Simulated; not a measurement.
# Mg4Na4As4, PBE: a self-consistent calculation at fixed positions

Program: an electronic-structure code (development build), plane waves with its own PAW datasets. The cell is a slab in vacuum. It was generated, and needn't be a real material.

## Input

Lengths are in Å, energies in eV and positions fractional. Keys for the starting density, mixing and convergence are left out.

```yaml
crystal:
  lattice:
    - [4.431422, 0.0, 0.0]
    - [-0.027496, -4.502064, 0.0]
    - [0.0, 0.0, 27.81683093]
  atoms:
    - { symbol: Mg, position: [0.98234, 0.014042, 0.47330352] }
    - { symbol: Mg, position: [0.993695, 0.948508, 0.71884066] }
    - { symbol: Mg, position: [0.486871, 0.466191, 0.46924879] }
    - { symbol: Mg, position: [0.490702, 0.471258, 0.73184349] }
    - { symbol: Na, position: [0.019236, 0.523997, 0.37808895] }
    - { symbol: Na, position: [0.014006, 0.452848, 0.64204124] }
    - { symbol: Na, position: [0.490452, 0.024779, 0.30301574] }
    - { symbol: Na, position: [0.528846, 0.977336, 0.56107453] }
    - { symbol: As, position: [0.999784, 0.490254, 0.26815652] }
    - { symbol: As, position: [0.056908, 0.510551, 0.52028314] }
    - { symbol: As, position: [0.523252, 0.995373, 0.40970799] }
    - { symbol: As, position: [0.4768, 0.989423, 0.65756249] }
kpoints:
  mp_grid: { grid: [4, 4, 1], shift: [0.0, 0.0, 0.0] }
magnetization:
  spin_polarized: false
scf:
  occupations: { method: fermi_dirac }
hamiltonian:
  pseudopotentials: { kind: paw }
  xc: pbe
basis:
  ecutwfc: 420
efield:
  axis: 3
  dipole_correction: true
```

## Result

- Free energy: -33067.4367 eV per cell, -2755.6197 eV per atom (its zero depends on the PAW datasets)
- Energy extrapolated to zero smearing: -33067.3170 eV per cell
- Valence electrons: 136
- k-points at the start of the run: 10
- Spin: not polarised

Electrons near each atom are the smooth valence density's integral over a sphere (radii in Å: Mg 1.40, Na 1.40, As 1.40). The spheres may overlap, only waves up to 11 Å⁻¹ are summed, and the values aren't ionic charges.

| Atom | Electrons |
|---|---|
| Mg 1 | 9.02 |
| Mg 2 | 8.82 |
| Mg 3 | 9.07 |
| Mg 4 | 8.74 |
| Na 5 | 8.23 |
| Na 6 | 8.26 |
| Na 7 | 8.20 |
| Na 8 | 8.27 |
| As 9 | 13.59 |
| As 10 | 14.18 |
| As 11 | 14.03 |
| As 12 | 14.00 |

Long-wave Fourier components of the smooth valence density, as its integral over the cell times exp(-iG·r), in electrons:

| h k l | d, Å | Re | Im |
|---|---|---|---|
| 0 0 1 | 27.817 | -83.2 | 3.22 |
| 0 0 2 | 13.908 | -2.07 | -0.10 |
| 0 0 3 | 9.272 | 16.7 | -9.61 |
| 0 0 4 | 6.954 | 20.8 | 18.2 |
| 0 0 5 | 5.563 | -28.1 | -16.0 |
| 0 0 6 | 4.636 | -0.83 | 1.62 |
| 0 1 0 | 4.502 | 0.14 | -1.24 |
| 0 1 1 | 4.444 | -5.67 | 9.83 |
| 0 1 -1 | 4.444 | -1.85 | -8.71 |
| 1 0 0 | 4.431 | -0.49 | -4.93 |
| 1 0 1 | 4.376 | 4.86 | -5.57 |
| 1 0 -1 | 4.376 | 0.50 | 12.6 |
| 0 1 2 | 4.283 | 2.50 | -1.89 |
| 0 1 -2 | 4.283 | 1.44 | 2.45 |

This state isn't known to be the ground state.
